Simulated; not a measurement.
# La9Mg9Tl9, r2SCAN: a self-consistent calculation at fixed positions

Program: an electronic-structure code (development build), plane waves with its own PAW datasets. The cell is a slab in vacuum. It was generated, and needn't be a real material.

## Input

Lengths are in Å, energies in eV and positions fractional. Keys for the starting density, mixing and convergence are left out.

```yaml
crystal:
  lattice:
    - [7.388851, 0.0, 0.0]
    - [-4.116032, 8.407379, 0.0]
    - [0.0, 0.0, 27.99295954]
  atoms:
    - { symbol: La, position: [0.535876, 0.247977, 0.37897386] }
    - { symbol: La, position: [0.7188, 0.568625, 0.5358974] }
    - { symbol: La, position: [0.942529, 0.90618, 0.66891708] }
    - { symbol: La, position: [0.557073, 0.626223, 0.30364778] }
    - { symbol: La, position: [0.761199, 0.948051, 0.45415588] }
    - { symbol: La, position: [0.918652, 0.290975, 0.5959552] }
    - { symbol: La, position: [0.988607, 0.520664, 0.32633758] }
    - { symbol: La, position: [0.184704, 0.86238, 0.47627485] }
    - { symbol: La, position: [0.456311, 0.234874, 0.59967983] }
    - { symbol: Mg, position: [0.753837, 0.052546, 0.31825048] }
    - { symbol: Mg, position: [0.969139, 0.413735, 0.46402787] }
    - { symbol: Mg, position: [0.154025, 0.76521, 0.59544985] }
    - { symbol: Mg, position: [0.409876, 0.538513, 0.43275718] }
    - { symbol: Mg, position: [0.619995, 0.917412, 0.55665132] }
    - { symbol: Mg, position: [0.778385, 0.308607, 0.69635222] }
    - { symbol: Mg, position: [0.057014, 0.894339, 0.35499295] }
    - { symbol: Mg, position: [0.248172, 0.23561, 0.48377726] }
    - { symbol: Mg, position: [0.457806, 0.59941, 0.63302276] }
    - { symbol: Tl, position: [0.114533, 0.207787, 0.39049286] }
    - { symbol: Tl, position: [0.306139, 0.629346, 0.53072837] }
    - { symbol: Tl, position: [0.444983, 0.916431, 0.66729704] }
    - { symbol: Tl, position: [0.810618, 0.627702, 0.40542603] }
    - { symbol: Tl, position: [0.977524, 0.959693, 0.55442502] }
    - { symbol: Tl, position: [0.228777, 0.381545, 0.68093681] }
    - { symbol: Tl, position: [0.413461, 0.865197, 0.36995617] }
    - { symbol: Tl, position: [0.66077, 0.238524, 0.49873432] }
    - { symbol: Tl, position: [0.803402, 0.526633, 0.65871615] }
kpoints:
  mp_grid: { grid: [3, 2, 1], shift: [0.0, 0.5, 0.0] }
magnetization:
  spin_polarized: false
scf:
  occupations: { method: gaussian, width: 0.1015 }
  lower_state_search: "off"
hamiltonian:
  pseudopotentials: { kind: paw }
  xc: r2scan
efield:
  axis: 3
  dipole_correction: true
  amplitude: -0.117
basis:
  ecutwfc: 500
```

## Result

- Free energy: -176844.2675 eV per cell, -6549.7877 eV per atom (its zero depends on the PAW datasets)
- Energy extrapolated to zero smearing: -176844.2283 eV per cell
- Valence electrons: 306
- k-points at the start of the run: 3
- Spin: not polarised

Electrons near each atom are the smooth valence density's integral over a sphere (radii in Å: La 1.40, Mg 1.40, Tl 1.40). The spheres may overlap, only waves up to 11 Å⁻¹ are summed, and the values aren't ionic charges.

| Atom | Electrons |
|---|---|
| La 1 | 8.21 |
| La 2 | 8.24 |
| La 3 | 8.11 |
| La 4 | 8.13 |
| La 5 | 8.22 |
| La 6 | 8.26 |
| La 7 | 8.18 |
| La 8 | 8.23 |
| La 9 | 8.26 |
| Mg 10 | 8.80 |
| Mg 11 | 9.09 |
| Mg 12 | 9.01 |
| Mg 13 | 8.88 |
| Mg 14 | 9.10 |
| Mg 15 | 9.18 |
| Mg 16 | 8.92 |
| Mg 17 | 8.93 |
| Mg 18 | 9.06 |
| Tl 19 | 11.47 |
| Tl 20 | 11.50 |
| Tl 21 | 11.30 |
| Tl 22 | 11.56 |
| Tl 23 | 11.62 |
| Tl 24 | 11.39 |
| Tl 25 | 11.46 |
| Tl 26 | 11.61 |
| Tl 27 | 11.60 |

Long-wave Fourier components of the smooth valence density, as the integral over the cell of the density times exp(-iG·r), in electrons:

| h k l | d, Å | Re | Im |
|---|---|---|---|
| 0 0 1 | 27.993 | -224 | 9.70 |
| 0 0 2 | 13.996 | 55.1 | -7.53 |
| 0 0 3 | 9.331 | 53.2 | -4.15 |
| 0 1 0 | 8.407 | -8.06 | 6.50 |
| 0 1 1 | 8.052 | 10.3 | -13.8 |
| 0 1 -1 | 8.052 | -4.69 | 4.16 |
| 0 1 2 | 7.207 | 5.88 | 7.87 |
| 0 1 -2 | 7.207 | 4.29 | -8.50 |
| 0 0 4 | 6.998 | -43.5 | 10.5 |
| 1 -1 0 | 6.886 | -5.42 | 3.16 |
| 1 -1 1 | 6.686 | 3.39 | -8.13 |
| 1 -1 -1 | 6.686 | -0.14 | 7.81 |
| 1 0 0 | 6.636 | 2.03 | 12.1 |
| 1 0 1 | 6.457 | -0.18 | -6.08 |

This state isn't known to be the ground state.
